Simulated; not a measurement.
# PdGa2Li, PBE: a self-consistent calculation at fixed positions

Program: an electronic-structure code (development build), plane waves with its own PAW datasets. The cell is a known structure type with other elements put in, then strained and with its atoms displaced. It was generated, and needn't be a real material.

## Input

Lengths are in Å, energies in eV and positions fractional. Keys for the starting density, mixing and convergence are left out.

```yaml
crystal:
  lattice:
    - [-0.000578, 3.010083, 2.994912]
    - [3.003242, 0.005038, 2.989297]
    - [2.998616, 2.999842, 0.009664]
  atoms:
    - { symbol: Pd, position: [0.493751, 0.515912, 0.494876] }
    - { symbol: Ga, position: [0.267843, 0.25511, 0.225878] }
    - { symbol: Ga, position: [0.745467, 0.772956, 0.770419] }
    - { symbol: Li, position: [0.994098, 0.000376, 0.979893] }
kpoints:
  mp_grid: { grid: [5, 5, 5], shift: [0.0, 0.0, 0.0] }
magnetization:
  spin_polarized: false
scf:
  occupations: { method: fermi_dirac }
  lower_state_search: "off"
hamiltonian:
  pseudopotentials: { kind: paw }
  xc: pbe
basis:
  ecutwfc: 420
```

## Result

- Free energy: -14745.3941 eV per cell, -3686.3485 eV per atom (its zero depends on the PAW datasets)
- Energy extrapolated to zero smearing: -14745.3791 eV per cell
- Valence electrons: 47
- k-points at the start of the run: 63
- Spin: not polarised

Electrons near each atom are the smooth valence density's integral over a sphere (radii in Å: Pd 1.40, Ga 1.40, Li 1.40). The spheres may overlap, only waves up to 11 Å⁻¹ are summed, and the values aren't ionic charges.

| Atom | Electrons |
|---|---|
| Pd 1 | 17.65 |
| Ga 2 | 12.27 |
| Ga 3 | 12.28 |
| Li 4 | 3.23 |

Long-wave Fourier components of the smooth valence density, as its integral over the cell times exp(-iG·r), in electrons:

| h k l | d, Å | Re | Im |
|---|---|---|---|
| 1 0 0 | 3.467 | -12.2 | -0.38 |
| 1 1 1 | 3.466 | -13.3 | 1.00 |
| 0 1 0 | 3.458 | -9.71 | 1.19 |
| 0 0 1 | 3.451 | -8.15 | -0.12 |
| 1 0 1 | 3.002 | -4.63 | 1.70 |
| 0 1 1 | 3.001 | -4.27 | 0.82 |
| 1 1 0 | 2.987 | -4.50 | 1.72 |
| 1 -1 0 | 2.124 | 23.8 | 1.83 |
| 2 1 1 | 2.123 | 23.7 | -1.93 |
| 1 1 2 | 2.121 | 23.3 | -1.03 |
| 1 2 1 | 2.119 | 23.3 | -3.70 |
| 1 0 -1 | 2.116 | 23.5 | -0.83 |
| 0 1 -1 | 2.112 | 23.6 | -2.67 |
| 2 0 1 | 1.813 | -4.80 | -0.41 |

This state isn't known to be the ground state.
